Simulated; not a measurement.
# Zn2Se2Bi, PBE: a self-consistent calculation at fixed positions

Program: an electronic-structure code (development build), plane waves with its own PAW datasets. The cell is a known structure type with other elements put in, then strained and with its atoms displaced. It was generated, and needn't be a real material.

## Input

Lengths are in Å, energies in eV and positions fractional. Keys for the starting density, mixing and convergence are left out.

```yaml
crystal:
  lattice:
    - [0.046704, 4.071801, -0.116467]
    - [4.059661, 0.046704, 0.16436]
    - [1.768125, 2.261247, -6.96318]
  atoms:
    - { symbol: Zn, position: [0.751282, 0.244227, 0.505407] }
    - { symbol: Zn, position: [0.237097, 0.754463, 0.500037] }
    - { symbol: Se, position: [0.35698, 0.359464, 0.277752] }
    - { symbol: Se, position: [0.654411, 0.649309, 0.708323] }
    - { symbol: Bi, position: [0.006836, 0.998909, 0.001334] }
kpoints:
  mp_grid: { grid: [5, 5, 3], shift: [0.0, 0.5, 0.0] }
magnetization:
  spin_polarized: false
scf:
  occupations: { method: fermi_dirac, width: 0.0203 }
  lower_state_search: "off"
hamiltonian:
  pseudopotentials: { kind: paw }
  xc: pbe
basis:
  ecutwfc: 420
```

## Result

- Free energy: -29972.8544 eV per cell, -5994.5709 eV per atom (its zero depends on the PAW datasets)
- Energy extrapolated to zero smearing: -29972.8515 eV per cell
- Valence electrons: 71
- k-points at the start of the run: 38
- Spin: not polarised

Electrons near each atom are the smooth valence density's integral over a sphere (radii in Å: Zn 1.40, Se 1.40, Bi 1.40). The spheres may overlap, only waves up to 11 Å⁻¹ are summed, and the values aren't ionic charges.

| Atom | Electrons |
|---|---|
| Zn 1 | 11.33 |
| Zn 2 | 11.34 |
| Se 3 | 15.02 |
| Se 4 | 15.10 |
| Bi 5 | 12.64 |

Long-wave Fourier components of the smooth valence density, as its integral over the cell times exp(-iG·r), in electrons:

| h k l | d, Å | Re | Im |
|---|---|---|---|
| 0 0 1 | 6.961 | -15.4 | -0.02 |
| 0 1 0 | 3.976 | -4.84 | 0.50 |
| 1 0 1 | 3.966 | -7.73 | -0.67 |
| 1 0 0 | 3.842 | -4.10 | 0.14 |
| 0 1 1 | 3.805 | -6.34 | -0.27 |
| 0 0 2 | 3.480 | 5.78 | -2.64 |
| 0 1 -1 | 3.183 | 27.8 | -1.34 |
| 1 0 2 | 3.151 | 29.2 | 0.53 |
| 1 0 -1 | 2.973 | 27.0 | -1.86 |
| 0 1 2 | 2.934 | 26.7 | 1.06 |
| 1 1 1 | 2.908 | 12.3 | -1.14 |
| 1 -1 0 | 2.832 | 12.1 | -1.07 |
| 1 -1 1 | 2.718 | 18.8 | -0.29 |
| 1 1 0 | 2.699 | 17.2 | 0.73 |

This state isn't known to be the ground state.
